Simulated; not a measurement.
# CrCaF6, r2SCAN +U: a self-consistent calculation at fixed positions

Program: an electronic-structure code (development build), plane waves with its own PAW datasets. The cell is strained, with displaced atoms. It was generated, and needn't be a real material.

## Input

Lengths are in Å, energies in eV and positions fractional. Keys for the starting density, mixing and convergence are left out.

```yaml
crystal:
  lattice:
    - [2.718322, 4.669112, 0.050311]
    - [-2.830082, 4.733636, 0.08259]
    - [0.008715, -3.06641, 4.882412]
  atoms:
    - { symbol: Cr, position: [0.999023, 0.990461, 0.983461] }
    - { symbol: Ca, position: [0.490428, 0.480322, 0.478583] }
    - { symbol: F, position: [0.229482, 0.620888, 0.784851] }
    - { symbol: F, position: [0.905275, 0.240154, 0.77188] }
    - { symbol: F, position: [0.615051, 0.913089, 0.746514] }
    - { symbol: F, position: [0.791364, 0.379729, 0.232044] }
    - { symbol: F, position: [0.054328, 0.80315, 0.220928] }
    - { symbol: F, position: [0.368231, 0.066877, 0.215618] }
kpoints:
  mp_grid: { grid: [4, 4, 4], shift: [0.5, 0.5, 0.5] }
magnetization:
  spin_polarized: true
scf:
  occupations: { method: fermi_dirac }
hamiltonian:
  pseudopotentials: { kind: paw }
  xc: r2scan
  hubbard:
    projectors: all-electron-ortho-atomic
    sites: [{ species: Cr, l: d, u: 5.5, j: 0.8 }]
basis:
  ecutwfc: 500
```

## Result

- Free energy: -10067.3604 eV per cell, -1258.4201 eV per atom (its zero depends on the PAW datasets)
- Energy extrapolated to zero smearing: -10067.2800 eV per cell
- Valence electrons: 66
- k-points at the start of the run: 32
- Spin: collinear
- Total spin moment of the cell: about 2.0 μB

Electrons near each atom are the smooth valence density's integral over a sphere (radii in Å: Cr 1.40, Ca 1.40, F 0.96). The spheres may overlap, only waves up to 11 Å⁻¹ are summed, and the values aren't ionic charges. The spin moments are the program's own, from other spheres that don't overlap.

| Atom | Electrons | Spin moment, μB |
|---|---|---|
| Cr 1 | 13.51 | 2.24 |
| Ca 2 | 8.33 | 0.00 |
| F 3 | 6.69 | -0.09 |
| F 4 | 6.69 | -0.11 |
| F 5 | 6.65 | -0.16 |
| F 6 | 6.65 | -0.15 |
| F 7 | 6.69 | -0.11 |
| F 8 | 6.69 | -0.10 |

Eigenvalues of the Hubbard occupation matrices (spin up; spin down):

- Cr 1 3d: 0.24 0.25 0.82 0.95 0.96; 0.06 0.07 0.07 0.20 0.21

Long-wave Fourier components of the smooth valence density, as its integral over the cell times exp(-iG·r), in electrons:

| h k l | d, Å | Re | Im |
|---|---|---|---|
| 0 0 1 | 4.925 | 9.32 | 0.26 |
| 0 1 0 | 4.620 | 8.35 | 0.15 |
| 1 0 0 | 4.510 | 8.45 | 0.45 |
| 1 1 -1 | 4.443 | 9.37 | -0.67 |
| 1 1 0 | 4.016 | 19.5 | 0.01 |
| 0 1 -1 | 3.997 | 19.4 | 1.31 |
| 1 0 -1 | 3.975 | 20.4 | -1.15 |
| 0 1 1 | 2.968 | 12.3 | 1.38 |
| 1 0 1 | 2.917 | 13.6 | -1.13 |
| 1 1 -2 | 2.866 | 13.3 | -2.63 |
| 1 -1 0 | 2.773 | -0.59 | -0.98 |
| 1 2 -1 | 2.755 | -2.25 | 2.49 |
| 2 1 -1 | 2.701 | 0.21 | -0.22 |
| 1 1 1 | 2.533 | 1.05 | 0.01 |

This state isn't known to be the ground state.
